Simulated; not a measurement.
# V4O6, PBE: a self-consistent calculation at fixed positions

Program: an electronic-structure code (development build), plane waves with its own PAW datasets. The cell is strained, with displaced atoms. It was generated, and needn't be a real material.

## Input

Lengths are in Å, energies in eV and positions fractional. Keys for the starting density, mixing and convergence are left out.

```yaml
crystal:
  lattice:
    - [5.47159328, -0.04773466, -0.01076087]
    - [3.19148397, 4.27841835, -0.04337342]
    - [3.20764642, 1.53603768, 3.98030091]
  atoms:
    - { symbol: V, position: [0.09492762, 0.10049408, 0.10493411] }
    - { symbol: V, position: [0.39899719, 0.40410139, 0.38868313] }
    - { symbol: V, position: [0.89914061, 0.90225283, 0.90689386] }
    - { symbol: V, position: [0.59244098, 0.60672967, 0.59711017] }
    - { symbol: O, position: [0.71627147, 0.78099184, 0.26182067] }
    - { symbol: O, position: [0.25428353, 0.68747309, 0.81274211] }
    - { symbol: O, position: [0.79950915, 0.2577239, 0.68482824] }
    - { symbol: O, position: [0.29755608, 0.20907553, 0.74206222] }
    - { symbol: O, position: [0.75226475, 0.31581614, 0.19396689] }
    - { symbol: O, position: [0.21547313, 0.74783676, 0.29998245] }
kpoints:
  mp_grid: { grid: [5, 5, 5], shift: [0.0, 0.5, 0.0] }
magnetization:
  spin_polarized: false
scf:
  occupations: { method: fermi_dirac }
  lower_state_search: "off"
hamiltonian:
  pseudopotentials: { kind: paw }
  xc: pbe
basis:
  ecutwfc: 420
```

## Result

- Free energy: -15021.5081 eV per cell, -1502.1508 eV per atom (its zero depends on the PAW datasets)
- Energy extrapolated to zero smearing: -15021.4193 eV per cell
- Valence electrons: 88
- k-points at the start of the run: 63
- Spin: not polarised

Electrons near each atom are the smooth valence density's integral over a sphere (radii in Å: V 1.40, O 0.95). The spheres may overlap, only waves up to 11 Å⁻¹ are summed, and the values aren't ionic charges.

| Atom | Electrons |
|---|---|
| V 1 | 17.88 |
| V 2 | 18.31 |
| V 3 | 17.67 |
| V 4 | 18.75 |
| O 5 | 6.93 |
| O 6 | 6.65 |
| O 7 | 6.58 |
| O 8 | 6.60 |
| O 9 | 6.65 |
| O 10 | 6.78 |

Long-wave Fourier components of the smooth valence density, as its integral over the cell times exp(-iG·r), in electrons:

| h k l | d, Å | Re | Im |
|---|---|---|---|
| 1 1 1 | 4.587 | 0.17 | 0.43 |
| 1 0 0 | 4.075 | -0.05 | -0.15 |
| 0 1 0 | 4.022 | -1.88 | 0.49 |
| 0 0 1 | 4.000 | -0.10 | -1.50 |
| 1 0 1 | 3.639 | 21.0 | -0.65 |
| 1 1 0 | 3.612 | 21.0 | -0.76 |
| 0 1 1 | 3.537 | 20.0 | 0.54 |
| 2 1 1 | 2.715 | -32.7 | -0.20 |
| 1 2 1 | 2.643 | -31.7 | 0.50 |
| 1 1 2 | 2.640 | -31.6 | -0.24 |
| 1 -1 0 | 2.444 | 21.2 | 1.04 |
| 0 1 -1 | 2.435 | 19.6 | -0.52 |
| 1 0 -1 | 2.426 | 20.5 | 0.17 |
| 2 1 2 | 2.329 | 2.61 | 1.94 |

This state isn't known to be the ground state.
